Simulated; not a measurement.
# Sr2In4Br4, Hartree-Fock: a self-consistent calculation at fixed positions

Program: an electronic-structure code (development build), plane waves with its own PAW datasets. The cell is a known structure type with other elements put in, at an estimated volume. It was generated, and needn't be a real material.

## Input

Lengths are in Å, energies in eV and positions fractional. Keys for the starting density, mixing and convergence are left out.

```yaml
crystal:
  lattice:
    - [2.195923, 3.80345, 0.0]
    - [-2.195923, 3.80345, 0.0]
    - [0.0, 0.0, 19.105527]
  atoms:
    - { symbol: Sr, position: [0.0, 0.0, 0.5] }
    - { symbol: Sr, position: [0.0, 0.0, 0.0] }
    - { symbol: In, position: [0.6667, 0.6666, 0.32753] }
    - { symbol: In, position: [0.3334, 0.3333, 0.82753] }
    - { symbol: In, position: [0.6667, 0.6666, 0.17247] }
    - { symbol: In, position: [0.3333, 0.3333, 0.67247] }
    - { symbol: Br, position: [0.3333, 0.3334, 0.39116] }
    - { symbol: Br, position: [0.6666, 0.6667, 0.89116] }
    - { symbol: Br, position: [0.3333, 0.3334, 0.10884] }
    - { symbol: Br, position: [0.6667, 0.6667, 0.60884] }
kpoints:
  mp_grid: { grid: [3, 3, 1], shift: [0, 0, 0] }
magnetization:
  spin_polarized: false
scf:
  occupations: { method: fermi_dirac }
hamiltonian:
  pseudopotentials: { kind: paw }
  xc: hf
basis:
  ecutwfc: 420
```

## Result

The hybrid ran on the mesh above. Its free energy and density were then corrected to a 5×5×1 mesh, by adding the change that a PBE run showed between the two meshes.

- Free energy: -40137.4352 eV per cell, -4013.7435 eV per atom (its zero depends on the PAW datasets)
- Valence electrons: 100
- k-points at the start of the run: 4
- Spin: not polarised

Electrons near each atom are the smooth valence density's integral over a sphere (radii in Å: Sr 1.40, In 1.40, Br 1.40). The spheres may overlap, only waves up to 11 Å⁻¹ are summed, and the values aren't ionic charges.

| Atom | Electrons |
|---|---|
| Sr 1 | 7.88 |
| Sr 2 | 7.88 |
| In 3 | 11.39 |
| In 4 | 11.39 |
| In 5 | 11.39 |
| In 6 | 11.39 |
| Br 7 | 6.25 |
| Br 8 | 6.25 |
| Br 9 | 6.25 |
| Br 10 | 6.25 |

Long-wave Fourier components of the smooth valence density, as its integral over the cell times exp(-iG·r), in electrons:

| h k l | d, Å | Re | Im |
|---|---|---|---|
| 0 0 2 | 9.553 | -4.62 | 0.00 |
| 0 0 4 | 4.776 | -19.6 | 0.00 |
| 0 1 0 | 3.804 | -14.5 | 0.00 |
| 1 0 0 | 3.804 | -14.5 | 0.00 |
| 1 1 0 | 3.804 | -14.5 | 0.00 |
| 0 1 1 | 3.730 | 18.7 | 0.01 |
| 0 1 -1 | 3.730 | -18.7 | -0.01 |
| 1 0 1 | 3.730 | 18.7 | -0.01 |
| 1 0 -1 | 3.730 | -18.7 | 0.01 |
| 1 1 1 | 3.730 | -18.7 | -0.01 |
| 1 1 -1 | 3.730 | 18.7 | 0.01 |
| 0 1 2 | 3.534 | 18.6 | 0.00 |
| 0 1 -2 | 3.534 | 18.6 | 0.00 |
| 1 0 2 | 3.534 | 18.6 | -0.01 |

This state isn't known to be the ground state.
